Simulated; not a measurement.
# Se4Tl2Fe2, a composed functional: a self-consistent calculation at fixed positions

Program: an electronic-structure code (development build), plane waves with its own PAW datasets. The cell matches entry 1524708 of the Crystallography Open Database, at 1.049 times its volume per atom.

## Input

Lengths are in Å, energies in eV and positions fractional. Keys for the starting density, mixing and convergence are left out.

```yaml
crystal:
  lattice:
    - [0.0, 5.577732, 0.0]
    - [6.082166, -2.788866, 0.0]
    - [3.409874, 0.0, -6.368734]
  atoms:
    - { symbol: Se, position: [0.5357, 0.0714, 0.7101] }
    - { symbol: Se, position: [0.4643, 0.9286, 0.2899] }
    - { symbol: Tl, position: [0.1752, 0.3504, 0.3686] }
    - { symbol: Tl, position: [0.8248, 0.6496, 0.6314] }
    - { symbol: Fe, position: [0.2493, 0.0, 0.0] }
    - { symbol: Fe, position: [0.7507, 0.0, 0.0] }
    - { symbol: Se, position: [0.1783, 0.3566, 0.9093] }
    - { symbol: Se, position: [0.8217, 0.6434, 0.0907] }
kpoints:
  mp_grid: { grid: [2, 2, 2], shift: [0, 0, 0] }
magnetization:
  spin_polarized: false
scf:
  occupations: { method: fermi_dirac }
hamiltonian:
  pseudopotentials: { kind: paw }
  xc: { exchange: pbe, correlation: pbe, exx: { coeff: 0.051 } }
basis:
  ecutwfc: 420
```

## Result

The hybrid ran on the mesh above. Its free energy and density were then corrected to a 4×4×3 mesh, by adding the change that a PBE run showed between the two meshes.

- Free energy: -53727.0369 eV per cell, -6715.8796 eV per atom (its zero depends on the PAW datasets)
- Valence electrons: 122
- k-points at the start of the run: 6
- Spin: not polarised

Electrons near each atom are the smooth valence density's integral over a sphere (radii in Å: Se 1.40, Tl 1.40, Fe 1.40). The spheres may overlap, only waves up to 11 Å⁻¹ are summed, and the values aren't ionic charges.

| Atom | Electrons |
|---|---|
| Se 1 | 14.95 |
| Se 2 | 14.95 |
| Tl 3 | 11.11 |
| Tl 4 | 11.11 |
| Fe 5 | 15.70 |
| Fe 6 | 15.70 |
| Se 7 | 14.94 |
| Se 8 | 14.94 |

Long-wave Fourier components of the smooth valence density, as its integral over the cell times exp(-iG·r), in electrons:

| h k l | d, Å | Re | Im |
|---|---|---|---|
| 0 0 1 | 6.369 | 31.7 | 0.00 |
| 0 1 1 | 5.609 | 27.4 | 0.00 |
| 0 1 0 | 5.362 | 24.0 | 0.00 |
| 1 0 0 | 4.948 | -5.60 | 0.00 |
| 1 -1 0 | 4.948 | -5.60 | 0.00 |
| 1 0 1 | 4.399 | 5.22 | 0.00 |
| 1 -1 -1 | 4.399 | 5.22 | 0.00 |
| 0 1 2 | 3.578 | 25.5 | 0.00 |
| 1 0 -1 | 3.551 | 13.8 | 0.00 |
| 1 -1 1 | 3.551 | 13.8 | 0.00 |
| 0 1 -1 | 3.389 | 2.62 | 0.00 |
| 1 1 1 | 3.269 | -19.0 | 0.00 |
| 1 -2 -1 | 3.269 | -19.0 | 0.00 |
| 0 0 2 | 3.184 | 12.0 | 0.00 |

This state isn't known to be the ground state.
